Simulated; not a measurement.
# Ba2CaOsO6, PBE0: a self-consistent calculation at fixed positions

Program: an electronic-structure code (development build), plane waves with its own PAW datasets. The cell matches entry 1529019 of the Crystallography Open Database, at 1.050 times its volume per atom.

## Input

Lengths are in Å, energies in eV and positions fractional. Keys for the starting density, mixing and convergence are left out.

```yaml
crystal:
  lattice:
    - [0.0, 4.247701, 4.247701]
    - [4.247701, 0.0, 4.247701]
    - [4.247701, 4.247701, 0.0]
  atoms:
    - { symbol: Ba, position: [0.25, 0.25, 0.25] }
    - { symbol: Ba, position: [0.75, 0.75, 0.75] }
    - { symbol: Ca, position: [0.5, 0.5, 0.5] }
    - { symbol: Os, position: [0.0, 0.0, 0.0] }
    - { symbol: O, position: [0.767, 0.233, 0.233] }
    - { symbol: O, position: [0.233, 0.767, 0.233] }
    - { symbol: O, position: [0.233, 0.767, 0.767] }
    - { symbol: O, position: [0.767, 0.233, 0.767] }
    - { symbol: O, position: [0.233, 0.233, 0.767] }
    - { symbol: O, position: [0.767, 0.767, 0.233] }
kpoints:
  mp_grid: { grid: [2, 2, 2], shift: [0, 0, 0] }
magnetization:
  spin_polarized: false
scf:
  occupations: { method: fermi_dirac, width: 0.0213 }
hamiltonian:
  pseudopotentials: { kind: paw }
  xc: pbe0
basis:
  ecutwfc: 420
```

## Result

The hybrid ran on the mesh above. Its free energy and density were then corrected to a 4×4×4 mesh, by adding the change that a PBE run showed between the two meshes.

- Free energy: -28517.6624 eV per cell, -2851.7662 eV per atom (its zero depends on the PAW datasets)
- Valence electrons: 82
- k-points at the start of the run: 3
- Spin: not polarised

Electrons near each atom are the smooth valence density's integral over a sphere (radii in Å: Ba 1.40, Ca 1.40, Os 1.40, O 0.95). The spheres may overlap, only waves up to 11 Å⁻¹ are summed, and the values aren't ionic charges.

| Atom | Electrons |
|---|---|
| Ba 1 | 7.31 |
| Ba 2 | 7.31 |
| Ca 3 | 8.77 |
| Os 4 | 15.27 |
| O 5 | 5.68 |
| O 6 | 5.68 |
| O 7 | 5.68 |
| O 8 | 5.68 |
| O 9 | 5.68 |
| O 10 | 5.68 |

Long-wave Fourier components of the smooth valence density, as its integral over the cell times exp(-iG·r), in electrons:

| h k l | d, Å | Re | Im |
|---|---|---|---|
| 0 0 1 | 4.905 | 8.16 | 0.00 |
| 0 1 0 | 4.905 | 8.16 | 0.00 |
| 1 0 0 | 4.905 | 8.16 | 0.00 |
| 1 1 1 | 4.905 | 8.16 | 0.00 |
| 0 1 1 | 4.248 | 18.4 | 0.00 |
| 1 0 1 | 4.248 | 18.4 | 0.00 |
| 1 1 0 | 4.248 | 18.4 | 0.00 |
| 1 2 1 | 3.004 | 12.6 | 0.00 |
| 2 1 1 | 3.004 | 12.6 | 0.00 |
| 0 1 -1 | 3.004 | 12.6 | 0.00 |
| 1 0 -1 | 3.004 | 12.6 | 0.00 |
| 1 1 2 | 3.004 | 12.6 | 0.00 |
| 1 -1 0 | 3.004 | 12.6 | 0.00 |
| 0 1 2 | 2.562 | 1.62 | 0.00 |

This state isn't known to be the ground state.
